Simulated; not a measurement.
# Co3LuSi, LDA with spin-orbit coupling: a self-consistent calculation at fixed positions

Program: an electronic-structure code (development build), plane waves with its own PAW datasets. The cell is a known structure type with other elements put in, at an estimated volume. It was generated, and needn't be a real material.

## Input

Lengths are in Å, energies in eV and positions fractional. Keys for the starting density, mixing and convergence are left out.

```yaml
crystal:
  lattice:
    - [4.214918, 0.0, 0.0]
    - [0.0, 4.214918, 0.0]
    - [0.0, 0.0, 4.214918]
  atoms:
    - { symbol: Co, position: [0.0, 0.5, 0.5] }
    - { symbol: Co, position: [0.5, 0.0, 0.5] }
    - { symbol: Co, position: [0.5, 0.5, 0.0] }
    - { symbol: Lu, position: [0.0, 0.0, 0.0] }
    - { symbol: Si, position: [0.5, 0.5, 0.5] }
kpoints:
  mp_grid: { grid: [4, 4, 4], shift: [0.0, 0.0, 0.0] }
magnetization:
  noncollinear: true
  spin_orbit: true
scf:
  occupations: { method: fermi_dirac }
hamiltonian:
  pseudopotentials: { kind: paw_fr }
  xc: lda
basis:
  ecutwfc: 420
```

## Result

- Free energy: -30307.2836 eV per cell, -6061.4567 eV per atom (its zero depends on the PAW datasets)
- Energy extrapolated to zero smearing: -30307.2200 eV per cell
- Valence electrons: 80
- k-points at the start of the run: 10
- Spin: spinor wavefunctions, with every site's spin moment under 0.01 μB

Electrons near each atom are the smooth valence density's integral over a sphere (radii in Å: Co 1.39, Lu 1.40, Si 1.40). The spheres may overlap, only waves up to 11 Å⁻¹ are summed, and the values aren't ionic charges.

| Atom | Electrons |
|---|---|
| Co 1 | 16.91 |
| Co 2 | 16.91 |
| Co 3 | 16.91 |
| Lu 4 | 22.75 |
| Si 5 | 4.93 |

Long-wave Fourier components of the smooth valence density, as its integral over the cell times exp(-iG·r), in electrons:

| h k l | d, Å | Re | Im |
|---|---|---|---|
| 0 0 1 | 4.215 | 3.54 | 0.00 |
| 0 1 0 | 4.215 | 3.54 | 0.00 |
| 1 0 0 | 4.215 | 3.54 | 0.00 |
| 0 1 1 | 2.980 | 5.58 | 0.00 |
| 0 1 -1 | 2.980 | 5.58 | 0.00 |
| 1 0 1 | 2.980 | 5.58 | 0.00 |
| 1 0 -1 | 2.980 | 5.58 | 0.00 |
| 1 1 0 | 2.980 | 5.58 | 0.00 |
| 1 -1 0 | 2.980 | 5.58 | 0.00 |
| 1 1 1 | 2.433 | 47.8 | 0.00 |
| 1 1 -1 | 2.433 | 47.8 | 0.00 |
| 1 -1 1 | 2.433 | 47.8 | 0.00 |
| 1 -1 -1 | 2.433 | 47.8 | 0.00 |
| 0 0 2 | 2.107 | 43.3 | 0.00 |

This state isn't known to be the ground state.
